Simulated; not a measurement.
# HfF6Rb2, PBE with spin-orbit coupling: a self-consistent calculation at fixed positions

Program: an electronic-structure code (development build), plane waves with its own PAW datasets. The cell is strained, with displaced atoms. It was generated, and needn't be a real material.

## Input

Lengths are in Å, energies in eV and positions fractional. Keys for the starting density, mixing and convergence are left out.

```yaml
crystal:
  lattice:
    - [6.170777, 0.023233, 0.108891]
    - [-3.065268, 4.954724, -0.046313]
    - [0.085476, 0.007371, 4.911553]
  atoms:
    - { symbol: Hf, position: [0.00686, 0.991971, 0.981806] }
    - { symbol: F, position: [0.155897, 0.837331, 0.209107] }
    - { symbol: F, position: [0.156421, 0.315, 0.189663] }
    - { symbol: F, position: [0.674556, 0.821273, 0.226923] }
    - { symbol: F, position: [0.837584, 0.180325, 0.802753] }
    - { symbol: F, position: [0.321528, 0.158592, 0.788308] }
    - { symbol: F, position: [0.821323, 0.66584, 0.7875] }
    - { symbol: Rb, position: [0.340624, 0.665896, 0.691268] }
    - { symbol: Rb, position: [0.6613, 0.330248, 0.312624] }
kpoints:
  mp_grid: { grid: [4, 4, 4], shift: [0.0, 0.0, 0.5] }
magnetization:
  noncollinear: true
  spin_orbit: true
scf:
  occupations: { method: gaussian, width: 0.1443 }
hamiltonian:
  pseudopotentials: { kind: paw_fr }
  xc: pbe
basis:
  ecutwfc: 420
```

## Result

- Free energy: -27139.1870 eV per cell, -3015.4652 eV per atom (its zero depends on the PAW datasets)
- Energy extrapolated to zero smearing: -27139.1870 eV per cell
- Valence electrons: 86
- k-points at the start of the run: 32
- Spin: spinor wavefunctions, with every site's spin moment under 0.01 μB

Electrons near each atom are the smooth valence density's integral over a sphere (radii in Å: Hf 1.40, F 0.96, Rb 1.40). The spheres may overlap, only waves up to 11 Å⁻¹ are summed, and the values aren't ionic charges.

| Atom | Electrons |
|---|---|
| Hf 1 | 24.98 |
| F 2 | 6.75 |
| F 3 | 6.79 |
| F 4 | 6.73 |
| F 5 | 6.72 |
| F 6 | 6.80 |
| F 7 | 6.79 |
| Rb 8 | 7.46 |
| Rb 9 | 7.47 |

Long-wave Fourier components of the smooth valence density, as its integral over the cell times exp(-iG·r), in electrons:

| h k l | d, Å | Re | Im |
|---|---|---|---|
| 1 0 0 | 5.258 | 22.6 | -0.29 |
| 1 -1 0 | 5.222 | 23.8 | -2.64 |
| 0 1 0 | 4.966 | 21.9 | 0.72 |
| 0 0 1 | 4.909 | 26.8 | 2.47 |
| 1 0 1 | 3.646 | 23.0 | -0.16 |
| 1 -1 1 | 3.628 | 23.3 | -0.04 |
| 1 0 -1 | 3.533 | 24.5 | -3.10 |
| 1 -1 -1 | 3.528 | 20.9 | -2.48 |
| 0 1 1 | 3.497 | 23.7 | 0.64 |
| 0 1 -1 | 3.486 | 19.7 | -1.91 |
| 2 -1 0 | 3.084 | 15.0 | -2.37 |
| 1 1 0 | 2.927 | 14.3 | -2.45 |
| 1 -2 0 | 2.908 | 14.0 | -4.82 |
| 2 -1 1 | 2.654 | 12.1 | -0.09 |

This state isn't known to be the ground state.
